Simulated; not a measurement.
# O2Na5SRh, r2SCAN: a self-consistent calculation at fixed positions

Program: an electronic-structure code (development build), plane waves with its own PAW datasets. The cell is a known structure type with other elements put in, then strained and with its atoms displaced. It was generated, and needn't be a real material.

## Input

Lengths are in Å, energies in eV and positions fractional. Keys for the starting density, mixing and convergence are left out.

```yaml
crystal:
  lattice:
    - [4.466154, 0.029639, 0.034091]
    - [0.029639, 4.509597, 0.166721]
    - [0.060575, 0.29624, 8.040184]
  atoms:
    - { symbol: O, position: [0.011252, 0.994505, 0.224277] }
    - { symbol: O, position: [0.019361, 0.010482, 0.780347] }
    - { symbol: Na, position: [0.030304, 0.493659, 0.254506] }
    - { symbol: Na, position: [0.512966, 0.002831, 0.298532] }
    - { symbol: Na, position: [0.95242, 0.525263, 0.723213] }
    - { symbol: Na, position: [0.464331, 0.014557, 0.730815] }
    - { symbol: S, position: [0.582566, 0.46455, 0.496346] }
    - { symbol: Na, position: [0.991926, 0.985008, 0.496422] }
    - { symbol: Rh, position: [0.98905, 0.981218, 0.014881] }
kpoints:
  mp_grid: { grid: [4, 4, 3], shift: [0.0, 0.5, 0.0] }
magnetization:
  spin_polarized: false
scf:
  occupations: { method: cold, width: 0.0156 }
  lower_state_search: "off"
hamiltonian:
  pseudopotentials: { kind: paw }
  xc: r2scan
basis:
  ecutwfc: 500
```

## Result

- Free energy: -15903.8697 eV per cell, -1767.0966 eV per atom (its zero depends on the PAW datasets)
- Energy extrapolated to zero smearing: -15903.8696 eV per cell
- Valence electrons: 80
- k-points at the start of the run: 24
- Spin: not polarised

Electrons near each atom are the smooth valence density's integral over a sphere (radii in Å: O 0.95, Na 1.40, S 1.32, Rh 1.40). The spheres may overlap, only waves up to 11 Å⁻¹ are summed, and the values aren't ionic charges.

| Atom | Electrons |
|---|---|
| O 1 | 5.88 |
| O 2 | 5.73 |
| Na 3 | 8.44 |
| Na 4 | 8.43 |
| Na 5 | 8.44 |
| Na 6 | 8.54 |
| S 7 | 5.38 |
| Na 8 | 8.48 |
| Rh 9 | 17.03 |

Long-wave Fourier components of the smooth valence density, as its integral over the cell times exp(-iG·r), in electrons:

| h k l | d, Å | Re | Im |
|---|---|---|---|
| 0 0 1 | 8.023 | -1.17 | -1.58 |
| 0 1 0 | 4.500 | 27.7 | 1.24 |
| 1 0 0 | 4.465 | 27.9 | 2.26 |
| 0 1 1 | 4.054 | 9.40 | 0.88 |
| 0 0 2 | 4.012 | -13.1 | -1.20 |
| 1 0 1 | 3.926 | 11.3 | -3.64 |
| 1 0 -1 | 3.878 | 13.0 | -0.25 |
| 0 1 -1 | 3.807 | 9.22 | 2.35 |
| 1 1 0 | 3.190 | 2.78 | 0.95 |
| 1 -1 0 | 3.150 | 3.22 | -6.72 |
| 0 1 2 | 3.110 | 7.45 | 3.85 |
| 1 1 1 | 3.030 | 11.1 | 0.25 |
| 1 0 2 | 3.006 | 5.62 | -1.87 |
| 1 -1 -1 | 2.974 | 0.69 | 2.53 |

This state isn't known to be the ground state.
